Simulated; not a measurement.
# Hg2Cr4O8, a composed functional: a self-consistent calculation at fixed positions

Program: an electronic-structure code (development build), plane waves with its own PAW datasets. The cell is strained, with displaced atoms. It was generated, and needn't be a real material.

## Input

Lengths are in Å, energies in eV and positions fractional. Keys for the starting density, mixing and convergence are left out.

```yaml
crystal:
  lattice:
    - [-0.025589, 4.277402, 4.245446]
    - [4.351133, -0.026037, 4.245895]
    - [4.325777, 4.252494, -0.000681]
  atoms:
    - { symbol: Hg, position: [0.360993, 0.364191, 0.3785] }
    - { symbol: Hg, position: [0.616879, 0.626099, 0.625802] }
    - { symbol: Cr, position: [0.992966, 0.015601, 0.991339] }
    - { symbol: Cr, position: [0.515306, 0.013365, 0.969882] }
    - { symbol: Cr, position: [0.013562, 0.977499, 0.508948] }
    - { symbol: Cr, position: [0.988894, 0.499353, 0.003897] }
    - { symbol: O, position: [0.226719, 0.24001, 0.228631] }
    - { symbol: O, position: [0.176932, 0.754141, 0.791933] }
    - { symbol: O, position: [0.216138, 0.265613, 0.800338] }
    - { symbol: O, position: [0.734784, 0.208202, 0.797526] }
    - { symbol: O, position: [0.813769, 0.238101, 0.214497] }
    - { symbol: O, position: [0.758874, 0.774011, 0.7754] }
    - { symbol: O, position: [0.236627, 0.805938, 0.236586] }
    - { symbol: O, position: [0.766582, 0.771784, 0.184228] }
kpoints:
  mp_grid: { grid: [4, 4, 4], shift: [0.0, 0.0, 0.0] }
magnetization:
  spin_polarized: false
scf:
  occupations: { method: fermi_dirac, width: 0.0304 }
  lower_state_search: "off"
hamiltonian:
  pseudopotentials: { kind: paw }
  xc:
    exchange: { pbe: { weight: 1.0, kappa: 0.763, mu: 0.2039 } }
    correlation: lyp
basis:
  ecutwfc: 420
```

## Result

- Free energy: -45564.7511 eV per cell, -3254.6251 eV per atom (its zero depends on the PAW datasets)
- Energy extrapolated to zero smearing: -45564.7137 eV per cell
- Valence electrons: 144
- k-points at the start of the run: 36
- Spin: not polarised

Electrons near each atom are the smooth valence density's integral over a sphere (radii in Å: Hg 1.40, Cr 1.40, O 0.95). The spheres may overlap, only waves up to 11 Å⁻¹ are summed, and the values aren't ionic charges.

| Atom | Electrons |
|---|---|
| Hg 1 | 18.81 |
| Hg 2 | 18.75 |
| Cr 3 | 14.01 |
| Cr 4 | 14.39 |
| Cr 5 | 13.92 |
| Cr 6 | 14.57 |
| O 7 | 5.74 |
| O 8 | 5.76 |
| O 9 | 5.75 |
| O 10 | 5.79 |
| O 11 | 5.73 |
| O 12 | 5.76 |
| O 13 | 5.68 |
| O 14 | 5.72 |

Long-wave Fourier components of the smooth valence density, as its integral over the cell times exp(-iG·r), in electrons:

| h k l | d, Å | Re | Im |
|---|---|---|---|
| 0 1 0 | 4.974 | 6.00 | -1.39 |
| 1 0 0 | 4.974 | 7.84 | 0.12 |
| 0 0 1 | 4.936 | 9.80 | 3.36 |
| 1 1 1 | 4.935 | -7.66 | 1.52 |
| 0 1 1 | 4.351 | -0.97 | -1.79 |
| 1 0 1 | 4.278 | -0.14 | 3.11 |
| 1 1 0 | 4.246 | -2.39 | 2.62 |
| 1 -1 0 | 3.069 | 26.4 | 0.86 |
| 1 0 -1 | 3.039 | 28.3 | 7.64 |
| 1 2 1 | 3.039 | -26.5 | -4.64 |
| 1 1 2 | 3.033 | -27.2 | -2.47 |
| 0 1 -1 | 3.014 | 26.4 | -3.97 |
| 2 1 1 | 3.013 | -26.9 | -4.44 |
| 0 2 1 | 2.622 | 28.8 | -2.21 |

This state isn't known to be the ground state.
